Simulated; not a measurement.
# Cu2Al2S4, PBE +U: a self-consistent calculation at fixed positions

Program: an electronic-structure code (development build), plane waves with its own PAW datasets. The cell is strained, with displaced atoms. It was generated, and needn't be a real material.

## Input

Lengths are in Å, energies in eV and positions fractional. Keys for the starting density, mixing and convergence are left out.

```yaml
crystal:
  lattice:
    - [-0.01126, 5.220163, -0.003228]
    - [5.225992, -0.01126, 0.012563]
    - [2.595065, 2.607612, -5.118369]
  atoms:
    - { symbol: Cu, position: [0.042141, 0.046679, 0.96632] }
    - { symbol: Cu, position: [0.75275, 0.187009, 0.51618] }
    - { symbol: Al, position: [0.477076, 0.521351, 0.002438] }
    - { symbol: Al, position: [0.23668, 0.765595, 0.524771] }
    - { symbol: S, position: [0.38608, 0.437099, 0.741089] }
    - { symbol: S, position: [0.578255, 0.118456, 0.267082] }
    - { symbol: S, position: [0.852169, 0.897897, 0.736703] }
    - { symbol: S, position: [0.140234, 0.628919, 0.264277] }
kpoints:
  mp_grid: { grid: [4, 4, 4], shift: [0.0, 0.0, 0.5] }
magnetization:
  spin_polarized: true
scf:
  occupations: { method: gaussian, width: 0.0282 }
hamiltonian:
  pseudopotentials: { kind: paw }
  xc: pbe
  hubbard:
    projectors: all-electron-ortho-atomic
    sites:
      - { species: Cu, l: d, u_eff: 4.98 }
      - { species: S, l: p, u_eff: 0.0 }
    v: [{ species: [Cu, S], l: [d, p], v: 1.58, r_cut: 2.203 }]
basis:
  ecutwfc: 420
```

## Result

- Free energy: -17937.1162 eV per cell, -2242.1395 eV per atom (its zero depends on the PAW datasets)
- Energy extrapolated to zero smearing: -17937.1162 eV per cell
- Valence electrons: 68
- k-points at the start of the run: 32
- Spin: collinear, with every site's spin moment under 0.01 μB

Electrons near each atom are the smooth valence density's integral over a sphere (radii in Å: Cu 1.40, Al 1.40, S 1.32). The spheres may overlap, only waves up to 11 Å⁻¹ are summed, and the values aren't ionic charges.

| Atom | Electrons |
|---|---|
| Cu 1 | 18.57 |
| Cu 2 | 19.22 |
| Al 3 | 2.83 |
| Al 4 | 2.96 |
| S 5 | 5.74 |
| S 6 | 5.63 |
| S 7 | 6.15 |
| S 8 | 5.59 |

Long-wave Fourier components of the smooth valence density, as the integral over the cell of the density times exp(-iG·r), in electrons:

| h k l | d, Å | Re | Im |
|---|---|---|---|
| 0 0 1 | 5.123 | -1.80 | 5.55 |
| 0 1 0 | 4.664 | 21.0 | -17.6 |
| 1 0 1 | 4.654 | 11.7 | -16.0 |
| 1 0 0 | 4.649 | 13.5 | 10.1 |
| 0 1 1 | 4.646 | 9.28 | 12.7 |
| 1 -1 0 | 3.701 | 1.15 | 8.44 |
| 1 1 1 | 3.685 | -0.17 | -8.35 |
| 1 -1 1 | 3.006 | 25.9 | 6.75 |
| 1 1 0 | 2.995 | 27.4 | 7.88 |
| 1 -1 -1 | 2.994 | 31.4 | -17.2 |
| 1 1 2 | 2.988 | 28.7 | -9.89 |
| 0 1 -1 | 2.865 | 5.64 | 5.69 |
| 1 0 2 | 2.860 | 18.1 | 15.9 |
| 1 0 -1 | 2.856 | 14.7 | -20.8 |

This state isn't known to be the ground state.
